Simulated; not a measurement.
# LaBi2O4Cd, PBE: a self-consistent calculation at fixed positions

Program: an electronic-structure code (development build), plane waves with its own PAW datasets. The cell is a known structure type with other elements put in, at an estimated volume. It was generated, and needn't be a real material.

## Input

Lengths are in Å, energies in eV and positions fractional. Keys for the starting density, mixing and convergence are left out.

```yaml
crystal:
  lattice:
    - [3.846903, 0.0, 0.0]
    - [0.0, 3.846903, 0.0]
    - [0.0, 0.0, 9.284103]
  atoms:
    - { symbol: La, position: [0.0, 0.0, 0.0] }
    - { symbol: Bi, position: [0.5, 0.5, 0.7344] }
    - { symbol: Bi, position: [0.5, 0.5, 0.2656] }
    - { symbol: O, position: [0.5, 0.0, 0.847] }
    - { symbol: O, position: [0.0, 0.5, 0.847] }
    - { symbol: O, position: [0.5, 0.0, 0.153] }
    - { symbol: O, position: [0.0, 0.5, 0.153] }
    - { symbol: Cd, position: [0.0, 0.0, 0.5] }
kpoints:
  mp_grid: { grid: [5, 5, 2], shift: [0.0, 0.0, 0.5] }
magnetization:
  spin_polarized: false
scf:
  occupations: { method: fermi_dirac, width: 0.1212 }
  lower_state_search: "off"
hamiltonian:
  pseudopotentials: { kind: paw }
  xc: pbe
basis:
  ecutwfc: 420
```

## Result

- Free energy: -41569.2085 eV per cell, -5196.1511 eV per atom (its zero depends on the PAW datasets)
- Energy extrapolated to zero smearing: -41569.1357 eV per cell
- Valence electrons: 85
- k-points at the start of the run: 6
- Spin: not polarised

Electrons near each atom are the smooth valence density's integral over a sphere (radii in Å: La 1.40, Bi 1.40, O 0.95, Cd 1.40). The spheres may overlap, only waves up to 11 Å⁻¹ are summed, and the values aren't ionic charges.

| Atom | Electrons |
|---|---|
| La 1 | 8.48 |
| Bi 2 | 12.88 |
| Bi 3 | 12.88 |
| O 4 | 5.75 |
| O 5 | 5.75 |
| O 6 | 5.75 |
| O 7 | 5.75 |
| Cd 8 | 18.67 |

Long-wave Fourier components of the smooth valence density, as its integral over the cell times exp(-iG·r), in electrons:

| h k l | d, Å | Re | Im |
|---|---|---|---|
| 0 0 1 | 9.284 | 1.37 | 0.00 |
| 0 0 2 | 4.642 | -5.32 | 0.00 |
| 0 1 0 | 3.847 | 1.84 | 0.00 |
| 1 0 0 | 3.847 | 1.84 | 0.00 |
| 0 1 1 | 3.554 | -7.60 | 0.00 |
| 0 1 -1 | 3.554 | -7.60 | 0.00 |
| 1 0 1 | 3.554 | -7.60 | 0.00 |
| 1 0 -1 | 3.554 | -7.60 | 0.00 |
| 0 0 3 | 3.095 | -22.6 | 0.00 |
| 0 1 2 | 2.962 | 32.6 | 0.00 |
| 0 1 -2 | 2.962 | 32.6 | 0.00 |
| 1 0 2 | 2.962 | 32.6 | 0.00 |
| 1 0 -2 | 2.962 | 32.6 | 0.00 |
| 1 1 0 | 2.720 | 13.0 | 0.00 |

This state isn't known to be the ground state.
